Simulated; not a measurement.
# Mg4Ni4Ge4, PBE with spin-orbit coupling: a self-consistent calculation at fixed positions

Program: an electronic-structure code (development build), plane waves with its own PAW datasets. The cell is strained, with displaced atoms. It was generated, and needn't be a real material.

## Input

Lengths are in Å, energies in eV and positions fractional. Keys for the starting density, mixing and convergence are left out.

```yaml
crystal:
  lattice:
    - [6.598144, -0.042968, -0.041825]
    - [-0.027023, 4.117066, -0.001176]
    - [-0.044851, -0.002005, 6.935405]
  atoms:
    - { symbol: Mg, position: [0.999848, 0.248088, 0.684913] }
    - { symbol: Mg, position: [0.499379, 0.734875, 0.181488] }
    - { symbol: Mg, position: [0.502044, 0.265162, 0.821271] }
    - { symbol: Mg, position: [0.998891, 0.765977, 0.310645] }
    - { symbol: Ni, position: [0.352418, 0.25474, 0.452378] }
    - { symbol: Ni, position: [0.149514, 0.756209, 0.946266] }
    - { symbol: Ni, position: [0.842811, 0.254509, 0.052466] }
    - { symbol: Ni, position: [0.653917, 0.762417, 0.556719] }
    - { symbol: Ge, position: [0.213349, 0.247607, 0.114121] }
    - { symbol: Ge, position: [0.289059, 0.746785, 0.620689] }
    - { symbol: Ge, position: [0.7004, 0.240208, 0.36934] }
    - { symbol: Ge, position: [0.790725, 0.745635, 0.873393] }
kpoints:
  mp_grid: { grid: [3, 5, 3], shift: [0.0, 0.5, 0.5] }
magnetization:
  noncollinear: true
  spin_orbit: true
scf:
  occupations: { method: fermi_dirac, width: 0.0185 }
hamiltonian:
  pseudopotentials: { kind: paw_fr }
  xc: pbe
basis:
  ecutwfc: 420
```

## Result

- Free energy: -48240.1519 eV per cell, -4020.0127 eV per atom (its zero depends on the PAW datasets)
- Energy extrapolated to zero smearing: -48240.1496 eV per cell
- Valence electrons: 168
- k-points at the start of the run: 23
- Spin: spinor wavefunctions, with every site's spin moment under 0.01 μB

Electrons near each atom are the smooth valence density's integral over a sphere (radii in Å: Mg 1.40, Ni 1.38, Ge 1.40). The spheres may overlap, only waves up to 11 Å⁻¹ are summed, and the values aren't ionic charges.

| Atom | Electrons |
|---|---|
| Mg 1 | 8.94 |
| Mg 2 | 8.97 |
| Mg 3 | 8.97 |
| Mg 4 | 8.93 |
| Ni 5 | 17.78 |
| Ni 6 | 17.81 |
| Ni 7 | 17.79 |
| Ni 8 | 17.77 |
| Ge 9 | 13.13 |
| Ge 10 | 13.13 |
| Ge 11 | 13.16 |
| Ge 12 | 13.17 |

Long-wave Fourier components of the smooth valence density, as its integral over the cell times exp(-iG·r), in electrons:

| h k l | d, Å | Re | Im |
|---|---|---|---|
| 0 0 1 | 6.935 | 1.29 | 1.05 |
| 1 0 0 | 6.597 | -1.33 | 0.70 |
| 1 0 -1 | 4.811 | 29.5 | -0.62 |
| 1 0 1 | 4.750 | 30.5 | 1.28 |
| 0 1 0 | 4.117 | 0.61 | -0.08 |
| 0 1 -1 | 3.541 | 19.0 | -0.01 |
| 0 1 1 | 3.539 | -22.6 | -1.40 |
| 1 -1 0 | 3.513 | 1.68 | -1.10 |
| 1 1 0 | 3.472 | 2.00 | 2.83 |
| 0 0 2 | 3.467 | 26.6 | -1.18 |
| 2 0 0 | 3.299 | -24.9 | -0.83 |
| 1 -1 -1 | 3.142 | -14.2 | -3.50 |
| 1 -1 1 | 3.126 | -15.5 | -1.86 |
| 1 1 -1 | 3.114 | 15.3 | -0.74 |

This state isn't known to be the ground state.
